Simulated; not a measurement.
# Se6La4, a composed functional: a self-consistent calculation at fixed positions

Program: an electronic-structure code (development build), plane waves with its own PAW datasets. The cell is a known structure type with other elements put in, at an estimated volume. It was generated, and needn't be a real material.

## Input

Lengths are in Å, energies in eV and positions fractional. Keys for the starting density, mixing and convergence are left out.

```yaml
crystal:
  lattice:
    - [3.712031, 5.022727, 0.0]
    - [3.712031, -5.022727, 0.0]
    - [0.0, 0.0, -7.44819]
  atoms:
    - { symbol: Se, position: [0.0817, 0.4017, 0.0] }
    - { symbol: Se, position: [0.9183, 0.5983, 0.5] }
    - { symbol: Se, position: [0.5983, 0.9183, 0.0] }
    - { symbol: Se, position: [0.4017, 0.0817, 0.5] }
    - { symbol: La, position: [0.5804, 0.4196, 0.1496] }
    - { symbol: La, position: [0.4196, 0.5804, 0.6496] }
    - { symbol: La, position: [0.1011, 0.8989, 0.8692] }
    - { symbol: La, position: [0.8989, 0.1011, 0.3692] }
    - { symbol: Se, position: [0.79, 0.21, 0.819] }
    - { symbol: Se, position: [0.21, 0.79, 0.319] }
kpoints:
  mp_grid: { grid: [3, 3, 3], shift: [0.0, 0.0, 0.0] }
magnetization:
  spin_polarized: false
scf:
  occupations: { method: fermi_dirac }
  lower_state_search: "off"
hamiltonian:
  pseudopotentials: { kind: paw }
  xc: { exchange: { pbe: 0.56, slater: 0.44 }, correlation: pbesol }
basis:
  ecutwfc: 420
```

## Result

- Free energy: -57156.8850 eV per cell, -5715.6885 eV per atom (its zero depends on the PAW datasets)
- Energy extrapolated to zero smearing: -57156.7067 eV per cell
- Valence electrons: 140
- k-points at the start of the run: 8
- Spin: not polarised

Electrons near each atom are the smooth valence density's integral over a sphere (radii in Å: Se 1.40, La 1.40). The spheres may overlap, only waves up to 11 Å⁻¹ are summed, and the values aren't ionic charges.

| Atom | Electrons |
|---|---|
| Se 1 | 15.11 |
| Se 2 | 15.11 |
| Se 3 | 15.11 |
| Se 4 | 15.11 |
| La 5 | 8.19 |
| La 6 | 8.19 |
| La 7 | 8.19 |
| La 8 | 8.19 |
| Se 9 | 15.20 |
| Se 10 | 15.20 |

Long-wave Fourier components of the smooth valence density, as its integral over the cell times exp(-iG·r), in electrons:

| h k l | d, Å | Re | Im |
|---|---|---|---|
| 0 1 0 | 5.971 | 7.55 | 0.00 |
| 1 0 0 | 5.971 | 7.55 | 0.00 |
| 1 -1 0 | 5.023 | -35.3 | 0.00 |
| 0 1 1 | 4.659 | 12.1 | -11.5 |
| 0 1 -1 | 4.659 | -12.1 | -11.5 |
| 1 0 1 | 4.659 | -12.1 | 11.5 |
| 1 0 -1 | 4.659 | 12.1 | 11.5 |
| 1 -1 1 | 4.164 | -11.0 | 37.6 |
| 1 -1 -1 | 4.164 | 11.0 | 37.6 |
| 0 0 2 | 3.724 | 29.1 | 19.0 |
| 1 1 0 | 3.712 | -2.58 | 0.00 |
| 0 1 2 | 3.160 | -0.58 | 18.4 |
| 0 1 -2 | 3.160 | -0.58 | -18.4 |
| 1 0 2 | 3.160 | -0.58 | 18.4 |

This state isn't known to be the ground state.
